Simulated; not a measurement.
# AsY, HSE06 with spin-orbit coupling: a self-consistent calculation at fixed positions

Program: an electronic-structure code (development build), plane waves with its own PAW datasets. The cell is a known structure type with other elements put in, at an estimated volume. It was generated, and needn't be a real material.

## Input

Lengths are in Å, energies in eV and positions fractional. Keys for the starting density, mixing and convergence are left out.

```yaml
crystal:
  lattice:
    - [0.0, 2.995532, 2.995532]
    - [2.995532, 0.0, 2.995532]
    - [2.995532, 2.995532, 0.0]
  atoms:
    - { symbol: As, position: [0.0, 0.0, 0.0] }
    - { symbol: "Y", position: [0.5, 0.5, 0.5] }
kpoints:
  mp_grid: { grid: [3, 3, 3], shift: [0, 0, 0] }
magnetization:
  noncollinear: true
  spin_orbit: true
scf:
  occupations: { method: fermi_dirac }
hamiltonian:
  pseudopotentials: { kind: paw_fr }
  xc: hse06
basis:
  ecutwfc: 420
```

## Result

The hybrid ran on the mesh above. Its free energy and density were then corrected to a 5×5×5 mesh, by adding the change that a PBE run showed between the two meshes.

- Free energy: -8710.1029 eV per cell, -4355.0515 eV per atom (its zero depends on the PAW datasets)
- Valence electrons: 26
- k-points at the start of the run: 4
- Spin: spinor wavefunctions, with every site's spin moment under 0.01 μB

Electrons near each atom are the smooth valence density's integral over a sphere (radii in Å: As 1.40, Y 1.40). The spheres may overlap, only waves up to 11 Å⁻¹ are summed, and the values aren't ionic charges.

| Atom | Electrons |
|---|---|
| As 1 | 14.21 |
| Y 2 | 8.68 |

Long-wave Fourier components of the smooth valence density, as its integral over the cell times exp(-iG·r), in electrons:

| h k l | d, Å | Re | Im |
|---|---|---|---|
| 0 0 1 | 3.459 | 5.09 | 0.00 |
| 0 1 0 | 3.459 | 5.09 | 0.00 |
| 1 0 0 | 3.459 | 5.09 | 0.00 |
| 1 1 1 | 3.459 | 5.09 | 0.00 |
| 0 1 1 | 2.995 | 15.3 | 0.00 |
| 1 0 1 | 2.995 | 15.3 | 0.00 |
| 1 1 0 | 2.995 | 15.3 | 0.00 |
| 0 1 -1 | 2.118 | 10.7 | 0.00 |
| 1 0 -1 | 2.118 | 10.7 | 0.00 |
| 1 1 2 | 2.118 | 10.7 | 0.00 |
| 1 2 1 | 2.118 | 10.7 | 0.00 |
| 1 -1 0 | 2.118 | 10.7 | 0.00 |
| 2 1 1 | 2.118 | 10.7 | 0.00 |
| 0 1 2 | 1.806 | 4.02 | 0.00 |

This state isn't known to be the ground state.
